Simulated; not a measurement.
# Mg4Ge4Lu2, r2SCAN: a self-consistent calculation at fixed positions

Program: an electronic-structure code (development build), plane waves with its own PAW datasets. The cell is a slab in vacuum. It was generated, and needn't be a real material.

## Input

Lengths are in Å, energies in eV and positions fractional. Keys for the starting density, mixing and convergence are left out.

```yaml
crystal:
  lattice:
    - [4.368552, 0.0, 0.0]
    - [1.999811, 5.813811, 0.0]
    - [0.0, 0.0, 24.70983536]
  atoms:
    - { symbol: Mg, position: [0.311667, 0.351049, 0.42656133] }
    - { symbol: Mg, position: [0.425716, 0.090319, 0.59289906] }
    - { symbol: Mg, position: [0.767886, 0.510852, 0.34399258] }
    - { symbol: Mg, position: [0.889149, 0.212362, 0.51400401] }
    - { symbol: Ge, position: [0.496003, 0.979831, 0.49165704] }
    - { symbol: Ge, position: [0.68044, 0.706985, 0.65600742] }
    - { symbol: Ge, position: [0.695651, 0.622213, 0.43855843] }
    - { symbol: Ge, position: [0.872672, 0.305247, 0.61220217] }
    - { symbol: Lu, position: [0.100676, 0.893757, 0.38697911] }
    - { symbol: Lu, position: [0.227516, 0.657326, 0.55213993] }
kpoints:
  mp_grid: { grid: [4, 3, 1], shift: [0.0, 0.5, 0.0] }
magnetization:
  spin_polarized: false
scf:
  occupations: { method: gaussian, width: 0.0895 }
  lower_state_search: "off"
hamiltonian:
  pseudopotentials: { kind: paw }
  xc: r2scan
efield:
  axis: 3
  dipole_correction: true
basis:
  ecutwfc: 500
```

## Result

- Free energy: -54402.7510 eV per cell, -5440.2751 eV per atom (its zero depends on the PAW datasets)
- Energy extrapolated to zero smearing: -54402.7419 eV per cell
- Valence electrons: 146
- k-points at the start of the run: 7
- Spin: not polarised

Electrons near each atom are the smooth valence density's integral over a sphere (radii in Å: Mg 1.40, Ge 1.40, Lu 1.40). The spheres may overlap, only waves up to 11 Å⁻¹ are summed, and the values aren't ionic charges.

| Atom | Electrons |
|---|---|
| Mg 1 | 8.98 |
| Mg 2 | 9.16 |
| Mg 3 | 8.89 |
| Mg 4 | 9.14 |
| Ge 5 | 13.17 |
| Ge 6 | 12.61 |
| Ge 7 | 13.15 |
| Ge 8 | 13.01 |
| Lu 9 | 22.68 |
| Lu 10 | 22.63 |

Long-wave Fourier components of the smooth valence density, as its integral over the cell times exp(-iG·r), in electrons:

| h k l | d, Å | Re | Im |
|---|---|---|---|
| 0 0 1 | 24.710 | -120 | 0.12 |
| 0 0 2 | 12.355 | 58.7 | 0.15 |
| 0 0 3 | 8.237 | 0.91 | -0.05 |
| 0 0 4 | 6.178 | -30.4 | -2.00 |
| 0 1 0 | 5.814 | -3.54 | 22.7 |
| 0 1 1 | 5.659 | 5.42 | -20.4 |
| 0 1 -1 | 5.659 | -3.95 | -12.4 |
| 0 1 2 | 5.261 | -5.05 | 9.99 |
| 0 1 -2 | 5.261 | 14.0 | -3.99 |
| 0 0 5 | 4.942 | 27.2 | 6.52 |
| 0 1 3 | 4.750 | 5.25 | -0.72 |
| 0 1 -3 | 4.750 | -17.9 | 14.1 |
| 0 1 4 | 4.234 | -2.94 | -2.54 |
| 0 1 -4 | 4.234 | 9.12 | -10.6 |

This state isn't known to be the ground state.
